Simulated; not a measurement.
# Cr2Cs2, PBE with spin-orbit coupling: a self-consistent calculation at fixed positions

Program: an electronic-structure code (development build), plane waves with its own PAW datasets. The cell is a known structure type with other elements put in, at an estimated volume. It was generated, and needn't be a real material.

## Input

Lengths are in Å, energies in eV and positions fractional. Keys for the starting density, mixing and convergence are left out.

```yaml
crystal:
  lattice:
    - [4.491412, 0.0, 0.0]
    - [0.0, 4.491412, 0.0]
    - [0.0, 0.0, 8.982824]
  atoms:
    - { symbol: Cr, position: [0.5, 0.5, 0.25], spin: 2.4, spin_axis: [0.82569, 0.55082, -0.12181] }
    - { symbol: Cs, position: [0.0, 0.0, 0.0] }
    - { symbol: Cr, position: [0.5, 0.5, 0.75], spin: 2.4, spin_axis: [-0.49656, -0.73469, 0.46223] }
    - { symbol: Cs, position: [0.0, 0.0, 0.5] }
kpoints:
  mp_grid: { grid: [4, 4, 2], shift: [0.5, 0.5, 0.0] }
magnetization:
  noncollinear: true
  spin_orbit: true
scf:
  occupations: { method: fermi_dirac, width: 0.1258 }
hamiltonian:
  pseudopotentials: { kind: paw_fr }
  xc: pbe
basis:
  ecutwfc: 420
```

## Result

The moments were held by a constraint that the input above leaves out: spin_locking {"lock_directions": true}.

- Free energy: -18100.4282 eV per cell, -4525.1071 eV per atom (its zero depends on the PAW datasets)
- Energy extrapolated to zero smearing: -18100.3899 eV per cell
- Valence electrons: 46
- k-points at the start of the run: 16
- Spin: spinor wavefunctions
- Total spin moment of the cell: about (1.7, -0.9, 1.7) μB

Electrons near each atom are the smooth valence density's integral over a sphere (radii in Å: Cr 1.40, Cs 1.40). The spheres may overlap, only waves up to 11 Å⁻¹ are summed, and the values aren't ionic charges. The spin moments are the program's own, under a smooth weight round each atom that overlaps its neighbours', so an atom can show some of a neighbour's spin and they needn't add up to the total.

| Atom | Electrons | Spin moment (x, y, z), μB |
|---|---|---|
| Cr 1 | 12.78 | 3.18, 2.12, -0.47 |
| Cs 2 | 6.68 | 0.01, 0.00, 0.01 |
| Cr 3 | 12.78 | -1.91, -2.83, 1.78 |
| Cs 4 | 6.68 | 0.01, 0.00, 0.01 |

Long-wave Fourier components of the smooth valence density, as its integral over the cell times exp(-iG·r), in electrons:

| h k l | d, Å | Re | Im |
|---|---|---|---|
| 0 0 2 | 4.491 | -12.5 | 0.00 |
| 0 1 0 | 4.491 | -12.5 | 0.00 |
| 1 0 0 | 4.491 | -12.5 | 0.00 |
| 0 1 2 | 3.176 | 26.1 | 0.00 |
| 0 1 -2 | 3.176 | 26.1 | 0.00 |
| 1 0 2 | 3.176 | 26.1 | 0.00 |
| 1 0 -2 | 3.176 | 26.1 | 0.00 |
| 1 1 0 | 3.176 | 26.1 | 0.00 |
| 1 -1 0 | 3.176 | 26.1 | 0.00 |
| 1 1 2 | 2.593 | -12.8 | 0.00 |
| 1 1 -2 | 2.593 | -12.8 | 0.00 |
| 1 -1 2 | 2.593 | -12.8 | 0.00 |
| 1 -1 -2 | 2.593 | -12.8 | 0.00 |
| 0 0 4 | 2.246 | 17.7 | 0.00 |
